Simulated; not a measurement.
# PbK2S6, HSE06: a self-consistent calculation at fixed positions

Program: an electronic-structure code (development build), plane waves with its own PAW datasets. The cell is a known structure type with other elements put in, then strained and with its atoms displaced. It was generated, and needn't be a real material.

## Input

Lengths are in Å, energies in eV and positions fractional. Keys for the starting density, mixing and convergence are left out.

```yaml
crystal:
  lattice:
    - [-0.337678, 4.875896, 5.025339]
    - [4.613983, -0.000475, 4.688135]
    - [4.650243, 4.574953, -0.036735]
  atoms:
    - { symbol: Pb, position: [0.040363, 0.965063, 0.006878] }
    - { symbol: K, position: [0.222127, 0.264898, 0.229525] }
    - { symbol: K, position: [0.764468, 0.723986, 0.764246] }
    - { symbol: S, position: [0.75472, 0.264342, 0.222866] }
    - { symbol: S, position: [0.26557, 0.74094, 0.23209] }
    - { symbol: S, position: [0.230947, 0.775644, 0.762535] }
    - { symbol: S, position: [0.744386, 0.194031, 0.766792] }
    - { symbol: S, position: [0.258992, 0.221795, 0.762152] }
    - { symbol: S, position: [0.760171, 0.746511, 0.244311] }
kpoints:
  mp_grid: { grid: [2, 2, 2], shift: [0, 0, 0] }
magnetization:
  spin_polarized: false
scf:
  occupations: { method: fermi_dirac }
hamiltonian:
  pseudopotentials: { kind: paw }
  xc: hse06
basis:
  ecutwfc: 420
```

## Result

The hybrid ran on the mesh above. Its free energy and density were then corrected to a 3×4×4 mesh, by adding the change that a PBE run showed between the two meshes.

- Free energy: -20395.5759 eV per cell, -2266.1751 eV per atom (its zero depends on the PAW datasets)
- Valence electrons: 68
- k-points at the start of the run: 8
- Spin: not polarised

Electrons near each atom are the smooth valence density's integral over a sphere (radii in Å: Pb 1.40, K 1.40, S 1.32). The spheres may overlap, only waves up to 11 Å⁻¹ are summed, and the values aren't ionic charges.

| Atom | Electrons |
|---|---|
| Pb 1 | 12.95 |
| K 2 | 7.84 |
| K 3 | 7.85 |
| S 4 | 5.05 |
| S 5 | 5.41 |
| S 6 | 5.48 |
| S 7 | 4.99 |
| S 8 | 5.19 |
| S 9 | 5.08 |

Long-wave Fourier components of the smooth valence density, as its integral over the cell times exp(-iG·r), in electrons:

| h k l | d, Å | Re | Im |
|---|---|---|---|
| 1 0 0 | 5.917 | 13.2 | -2.81 |
| 0 0 1 | 5.440 | 15.4 | -0.40 |
| 0 1 0 | 5.396 | 11.4 | 2.73 |
| 1 1 1 | 5.391 | 9.50 | -1.24 |
| 1 1 0 | 4.858 | 5.16 | -1.02 |
| 0 1 1 | 4.784 | 5.10 | 4.25 |
| 1 0 1 | 4.712 | 5.23 | -3.53 |
| 1 0 -1 | 3.542 | 13.4 | -1.52 |
| 2 1 1 | 3.487 | 12.7 | -1.85 |
| 1 -1 0 | 3.462 | 12.2 | -4.40 |
| 1 2 1 | 3.288 | 12.2 | 4.91 |
| 0 1 -1 | 3.287 | 12.5 | -0.58 |
| 1 1 2 | 3.261 | 12.6 | -0.88 |
| 2 1 0 | 3.049 | 4.59 | -2.62 |

This state isn't known to be the ground state.
